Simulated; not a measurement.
# O8La4AuLi, PBE: a self-consistent calculation at fixed positions

Program: an electronic-structure code (development build), plane waves with its own PAW datasets. The cell is strained, with displaced atoms. It was generated, and needn't be a real material.

## Input

Lengths are in Å, energies in eV and positions fractional. Keys for the starting density, mixing and convergence are left out.

```yaml
crystal:
  lattice:
    - [-5.830089, 0.006193, 0.077724]
    - [0.006187, -5.842834, 0.059962]
    - [-0.087083, 2.856553, 6.389666]
  atoms:
    - { symbol: O, position: [0.7207, 0.767091, 0.013774] }
    - { symbol: O, position: [0.269794, 0.234644, 0.984339] }
    - { symbol: O, position: [0.765075, 0.247942, 0.993874] }
    - { symbol: O, position: [0.263885, 0.730069, 0.988901] }
    - { symbol: La, position: [0.035894, 0.155094, 0.303065] }
    - { symbol: La, position: [0.003277, 0.835236, 0.703499] }
    - { symbol: La, position: [0.518898, 0.352309, 0.705587] }
    - { symbol: La, position: [0.497533, 0.632083, 0.292975] }
    - { symbol: Au, position: [0.493442, 0.984295, 0.007196] }
    - { symbol: O, position: [0.758099, 0.010096, 0.490648] }
    - { symbol: O, position: [0.269417, 0.483598, 0.484195] }
    - { symbol: O, position: [0.239096, 0.996887, 0.480831] }
    - { symbol: O, position: [0.749946, 0.488447, 0.513248] }
    - { symbol: Li, position: [0.993754, 0.496524, 0.009453] }
kpoints:
  mp_grid: { grid: [3, 4, 3], shift: [0.0, 0.0, 0.0] }
magnetization:
  spin_polarized: false
scf:
  occupations: { method: fermi_dirac }
  lower_state_search: "off"
hamiltonian:
  pseudopotentials: { kind: paw }
  xc: pbe
basis:
  ecutwfc: 420
```

## Result

- Free energy: -42910.9049 eV per cell, -3065.0646 eV per atom (its zero depends on the PAW datasets)
- Energy extrapolated to zero smearing: -42910.9048 eV per cell
- Valence electrons: 114
- k-points at the start of the run: 19
- Spin: not polarised

Electrons near each atom are the smooth valence density's integral over a sphere (radii in Å: O 0.95, La 1.40, Au 1.40, Li 1.40). The spheres may overlap, only waves up to 11 Å⁻¹ are summed, and the values aren't ionic charges.

| Atom | Electrons |
|---|---|
| O 1 | 5.72 |
| O 2 | 5.63 |
| O 3 | 5.56 |
| O 4 | 5.64 |
| La 5 | 8.35 |
| La 6 | 8.14 |
| La 7 | 8.27 |
| La 8 | 8.22 |
| Au 9 | 18.39 |
| O 10 | 5.63 |
| O 11 | 5.71 |
| O 12 | 5.68 |
| O 13 | 5.68 |
| Li 14 | 3.00 |

Long-wave Fourier components of the smooth valence density, as the integral over the cell of the density times exp(-iG·r), in electrons:

| h k l | d, Å | Re | Im |
|---|---|---|---|
| 0 0 1 | 6.417 | 9.28 | -1.31 |
| 1 0 0 | 5.829 | -15.8 | -1.66 |
| 0 1 0 | 5.358 | 12.6 | -0.15 |
| 0 1 -1 | 5.277 | 14.0 | 4.33 |
| 1 0 1 | 4.372 | -16.8 | 0.43 |
| 1 0 -1 | 4.259 | -12.1 | -1.09 |
| 1 1 0 | 3.962 | -0.96 | -3.11 |
| 1 -1 1 | 3.938 | -2.60 | 1.09 |
| 1 -1 0 | 3.928 | -1.10 | 0.88 |
| 1 1 -1 | 3.886 | -3.53 | -4.40 |
| 0 1 1 | 3.486 | 11.4 | 1.22 |
| 0 1 -2 | 3.418 | 9.60 | -0.82 |
| 0 0 2 | 3.208 | 36.4 | 1.89 |
| 1 1 1 | 3.018 | -29.6 | -0.28 |

This state isn't known to be the ground state.
